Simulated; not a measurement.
# ZrSnRh, r2SCAN: a self-consistent calculation at fixed positions

Program: an electronic-structure code (development build), plane waves with its own PAW datasets. The cell is a known structure type with other elements put in, then strained and with its atoms displaced. It was generated, and needn't be a real material.

## Input

Lengths are in Å, energies in eV and positions fractional. Keys for the starting density, mixing and convergence are left out.

```yaml
crystal:
  lattice:
    - [0.035378, 3.241222, 3.180157]
    - [3.304698, -0.021188, 3.236723]
    - [3.25523, 3.248319, 0.028281]
  atoms:
    - { symbol: Zr, position: [0.993521, 0.006979, 0.033501] }
    - { symbol: Sn, position: [0.251714, 0.231336, 0.239585] }
    - { symbol: Rh, position: [0.467426, 0.519991, 0.525957] }
kpoints:
  mp_grid: { grid: [5, 5, 5], shift: [0.5, 0.0, 0.0] }
magnetization:
  spin_polarized: false
scf:
  occupations: { method: fermi_dirac }
  lower_state_search: "off"
hamiltonian:
  pseudopotentials: { kind: paw }
  xc: r2scan
basis:
  ecutwfc: 500
```

## Result

- Free energy: -16648.9802 eV per cell, -5549.6601 eV per atom (its zero depends on the PAW datasets)
- Energy extrapolated to zero smearing: -16648.9426 eV per cell
- Valence electrons: 43
- k-points at the start of the run: 63
- Spin: not polarised

Electrons near each atom are the smooth valence density's integral over a sphere (radii in Å: Zr 1.40, Sn 1.40, Rh 1.40). The spheres may overlap, only waves up to 11 Å⁻¹ are summed, and the values aren't ionic charges.

| Atom | Electrons |
|---|---|
| Zr 1 | 9.93 |
| Sn 2 | 12.67 |
| Rh 3 | 16.14 |

Long-wave Fourier components of the smooth valence density, as its integral over the cell times exp(-iG·r), in electrons:

| h k l | d, Å | Re | Im |
|---|---|---|---|
| 0 1 0 | 3.787 | -4.06 | -8.38 |
| 1 1 1 | 3.754 | -7.10 | 8.99 |
| 0 0 1 | 3.710 | -4.63 | -9.04 |
| 1 0 0 | 3.699 | -5.12 | -11.8 |
| 0 1 1 | 3.261 | 8.50 | -6.50 |
| 1 0 1 | 3.255 | 8.94 | -1.09 |
| 1 1 0 | 3.193 | 8.88 | -0.06 |
| 1 2 1 | 2.312 | 17.9 | -0.95 |
| 1 -1 0 | 2.309 | 18.0 | 2.18 |
| 1 1 2 | 2.299 | 17.5 | -2.19 |
| 0 1 -1 | 2.290 | 18.2 | 1.31 |
| 2 1 1 | 2.270 | 17.7 | 1.26 |
| 1 0 -1 | 2.252 | 17.2 | 3.36 |
| 0 2 1 | 1.981 | -4.52 | 6.56 |

This state isn't known to be the ground state.
